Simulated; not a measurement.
# N8C4Pb4, PBE: a self-consistent calculation at fixed positions

Program: an electronic-structure code (development build), plane waves with its own PAW datasets. The cell is strained, with displaced atoms. It was generated, and needn't be a real material.

## Input

Lengths are in Å, energies in eV and positions fractional. Keys for the starting density, mixing and convergence are left out.

```yaml
crystal:
  lattice:
    - [5.602385, 0.054857, -0.031196]
    - [0.115899, 11.524855, -0.018188]
    - [-0.021724, -0.005995, 3.904619]
  atoms:
    - { symbol: "N", position: [0.405929, 0.142777, 0.467911] }
    - { symbol: "N", position: [0.575834, 0.861954, 0.943239] }
    - { symbol: "N", position: [0.056986, 0.63919, 0.964119] }
    - { symbol: "N", position: [0.938321, 0.352904, 0.497719] }
    - { symbol: C, position: [0.613487, 0.10355, 0.451893] }
    - { symbol: C, position: [0.379533, 0.90105, 0.968872] }
    - { symbol: C, position: [0.875339, 0.600737, 0.948791] }
    - { symbol: C, position: [0.123983, 0.396019, 0.432299] }
    - { symbol: Pb, position: [0.091661, 0.134605, 0.996912] }
    - { symbol: Pb, position: [0.883949, 0.862819, 0.491269] }
    - { symbol: Pb, position: [0.395305, 0.638256, 0.497441] }
    - { symbol: Pb, position: [0.597257, 0.365318, 0.997288] }
    - { symbol: "N", position: [0.834787, 0.058901, 0.451136] }
    - { symbol: "N", position: [0.162314, 0.938489, 0.942805] }
    - { symbol: "N", position: [0.676539, 0.556365, 0.965691] }
    - { symbol: "N", position: [0.325556, 0.441112, 0.451163] }
kpoints:
  mp_grid: { grid: [3, 2, 5], shift: [0.0, 0.5, 0.5] }
magnetization:
  spin_polarized: false
scf:
  occupations: { method: fermi_dirac }
  lower_state_search: "off"
hamiltonian:
  pseudopotentials: { kind: paw }
  xc: pbe
basis:
  ecutwfc: 420
```

## Result

- Free energy: -51697.8836 eV per cell, -3231.1177 eV per atom (its zero depends on the PAW datasets)
- Energy extrapolated to zero smearing: -51697.8836 eV per cell
- Valence electrons: 112
- k-points at the start of the run: 15
- Spin: not polarised

Electrons near each atom are the smooth valence density's integral over a sphere (radii in Å: N 1.02, C 1.06, Pb 1.40). The spheres may overlap, only waves up to 11 Å⁻¹ are summed, and the values aren't ionic charges.

| Atom | Electrons |
|---|---|
| N 1 | 5.20 |
| N 2 | 5.36 |
| N 3 | 5.51 |
| N 4 | 5.31 |
| C 5 | 4.87 |
| C 6 | 5.21 |
| C 7 | 5.65 |
| C 8 | 5.30 |
| Pb 9 | 11.90 |
| Pb 10 | 11.90 |
| Pb 11 | 11.85 |
| Pb 12 | 11.89 |
| N 13 | 5.15 |
| N 14 | 5.23 |
| N 15 | 5.34 |
| N 16 | 5.29 |

Long-wave Fourier components of the smooth valence density, as its integral over the cell times exp(-iG·r), in electrons:

| h k l | d, Å | Re | Im |
|---|---|---|---|
| 0 1 0 | 11.523 | 0.18 | -0.07 |
| 0 2 0 | 5.762 | 7.00 | 0.18 |
| 1 0 0 | 5.601 | 0.81 | 0.60 |
| 1 1 0 | 5.077 | 12.0 | -0.07 |
| 1 -1 0 | 4.999 | 14.5 | 1.13 |
| 1 2 0 | 4.057 | -12.7 | -1.36 |
| 1 -2 0 | 3.977 | 12.4 | 1.61 |
| 0 0 1 | 3.904 | 0.02 | 0.46 |
| 0 3 0 | 3.841 | 0.04 | 0.15 |
| 0 1 -1 | 3.701 | 4.85 | -3.73 |
| 0 1 1 | 3.695 | -5.53 | -3.45 |
| 0 2 -1 | 3.237 | 2.11 | 0.24 |
| 0 2 1 | 3.228 | 0.86 | -0.36 |
| 1 0 -1 | 3.220 | 1.01 | 0.90 |

This state isn't known to be the ground state.
